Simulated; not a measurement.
# B2Os3Lu, PBEsol: a self-consistent calculation at fixed positions

Program: an electronic-structure code (development build), plane waves with its own PAW datasets. The cell matches entry 1510750 of the Crystallography Open Database, at 0.993 times its volume per atom.

## Input

Lengths are in Å, energies in eV and positions fractional. Keys for the starting density, mixing and convergence are left out.

```yaml
crystal:
  lattice:
    - [5.441709, 0.0, 0.0]
    - [-2.720855, 4.71266, 0.0]
    - [0.0, 0.0, 3.056535]
  atoms:
    - { symbol: B, position: [0.3333, 0.6667, 0.0] }
    - { symbol: B, position: [0.6666, 0.3333, 0.0] }
    - { symbol: Os, position: [0.5, 0.0, 0.5] }
    - { symbol: Os, position: [0.5, 0.5, 0.5] }
    - { symbol: Os, position: [0.0, 0.5, 0.5] }
    - { symbol: Lu, position: [0.0, 0.0, 0.0] }
kpoints:
  mp_grid: { grid: [4, 4, 6], shift: [0.0, 0.0, 0.5] }
magnetization:
  spin_polarized: false
scf:
  occupations: { method: fermi_dirac }
  lower_state_search: "off"
hamiltonian:
  pseudopotentials: { kind: paw }
  xc: pbesol
basis:
  ecutwfc: 420
```

## Result

- Free energy: -48671.9050 eV per cell, -8111.9842 eV per atom (its zero depends on the PAW datasets)
- Energy extrapolated to zero smearing: -48671.8426 eV per cell
- Valence electrons: 79
- k-points at the start of the run: 21
- Spin: not polarised

Electrons near each atom are the smooth valence density's integral over a sphere (radii in Å: B 1.15, Os 1.40, Lu 1.40). The spheres may overlap, only waves up to 11 Å⁻¹ are summed, and the values aren't ionic charges.

| Atom | Electrons |
|---|---|
| B 1 | 3.35 |
| B 2 | 3.35 |
| Os 3 | 15.26 |
| Os 4 | 15.27 |
| Os 5 | 15.27 |
| Lu 6 | 22.98 |

Long-wave Fourier components of the smooth valence density, as its integral over the cell times exp(-iG·r), in electrons:

| h k l | d, Å | Re | Im |
|---|---|---|---|
| 0 1 0 | 4.713 | 6.28 | 0.00 |
| 1 -1 0 | 4.713 | 6.28 | 0.00 |
| 1 0 0 | 4.713 | 6.28 | 0.00 |
| 0 0 1 | 3.057 | -7.49 | 0.00 |
| 1 1 0 | 2.721 | 10.1 | 0.00 |
| 1 -2 0 | 2.721 | 10.1 | 0.00 |
| 2 -1 0 | 2.721 | 10.1 | 0.00 |
| 0 1 1 | 2.564 | 22.0 | 0.00 |
| 0 1 -1 | 2.564 | 22.0 | 0.00 |
| 1 0 1 | 2.564 | 22.0 | 0.00 |
| 1 0 -1 | 2.564 | 22.0 | 0.00 |
| 1 -1 1 | 2.564 | 22.0 | 0.00 |
| 1 -1 -1 | 2.564 | 22.0 | 0.00 |
| 0 2 0 | 2.356 | 33.7 | 0.00 |

This state isn't known to be the ground state.
